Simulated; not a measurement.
# HfCl6Cs2, a composed functional: a self-consistent calculation at fixed positions

Program: an electronic-structure code (development build), plane waves with its own PAW datasets. The cell is a known structure type with other elements put in, then strained and with its atoms displaced. It was generated, and needn't be a real material.

## Input

Lengths are in Å, energies in eV and positions fractional. Keys for the starting density, mixing and convergence are left out.

```yaml
crystal:
  lattice:
    - [7.196459, 0.034074, 0.115524]
    - [-3.568721, 6.584638, -0.16456]
    - [0.091612, -0.097794, 5.844942]
  atoms:
    - { symbol: Hf, position: [0.041567, 0.00504, 0.953091] }
    - { symbol: Cl, position: [0.191989, 0.803973, 0.245765] }
    - { symbol: Cl, position: [0.182388, 0.35723, 0.249749] }
    - { symbol: Cl, position: [0.636495, 0.852348, 0.252269] }
    - { symbol: Cl, position: [0.837231, 0.222072, 0.747566] }
    - { symbol: Cl, position: [0.330843, 0.154499, 0.69768] }
    - { symbol: Cl, position: [0.825136, 0.605092, 0.723489] }
    - { symbol: Cs, position: [0.274351, 0.655359, 0.740878] }
    - { symbol: Cs, position: [0.695505, 0.345603, 0.26015] }
kpoints:
  mp_grid: { grid: [3, 3, 3], shift: [0.0, 0.0, 0.0] }
magnetization:
  spin_polarized: false
scf:
  occupations: { method: gaussian, width: 0.0595 }
  lower_state_search: "off"
hamiltonian:
  pseudopotentials: { kind: paw }
  xc: { exchange: rpbe, correlation: none }
basis:
  ecutwfc: 420
```

## Result

- Free energy: -33219.2223 eV per cell, -3691.0247 eV per atom (its zero depends on the PAW datasets)
- Energy extrapolated to zero smearing: -33219.2223 eV per cell
- Valence electrons: 86
- k-points at the start of the run: 14
- Spin: not polarised

Electrons near each atom are the smooth valence density's integral over a sphere (radii in Å: Hf 1.40, Cl 1.28, Cs 1.40). The spheres may overlap, only waves up to 11 Å⁻¹ are summed, and the values aren't ionic charges.

| Atom | Electrons |
|---|---|
| Hf 1 | 23.40 |
| Cl 2 | 6.18 |
| Cl 3 | 6.17 |
| Cl 4 | 6.16 |
| Cl 5 | 6.19 |
| Cl 6 | 6.24 |
| Cl 7 | 6.20 |
| Cs 8 | 6.72 |
| Cs 9 | 6.71 |

Long-wave Fourier components of the smooth valence density, as the integral over the cell of the density times exp(-iG·r), in electrons:

| h k l | d, Å | Re | Im |
|---|---|---|---|
| 0 1 0 | 6.599 | 17.0 | -2.03 |
| 1 0 0 | 6.343 | 22.6 | -7.37 |
| 1 -1 0 | 6.290 | 12.2 | -5.82 |
| 0 0 1 | 5.840 | 17.9 | 5.97 |
| 0 1 -1 | 4.447 | 17.3 | -3.68 |
| 1 -1 1 | 4.376 | 24.4 | 2.40 |
| 1 0 1 | 4.323 | 20.7 | 4.05 |
| 0 1 1 | 4.303 | 22.1 | 4.31 |
| 1 0 -1 | 4.270 | 18.2 | -13.4 |
| 1 -1 -1 | 4.189 | 12.5 | -7.03 |
| 1 1 0 | 3.770 | 17.8 | -8.04 |
| 1 -2 0 | 3.736 | 20.5 | -0.10 |
| 2 -1 0 | 3.597 | 16.1 | -10.2 |
| 0 2 0 | 3.299 | 6.13 | 0.05 |

This state isn't known to be the ground state.
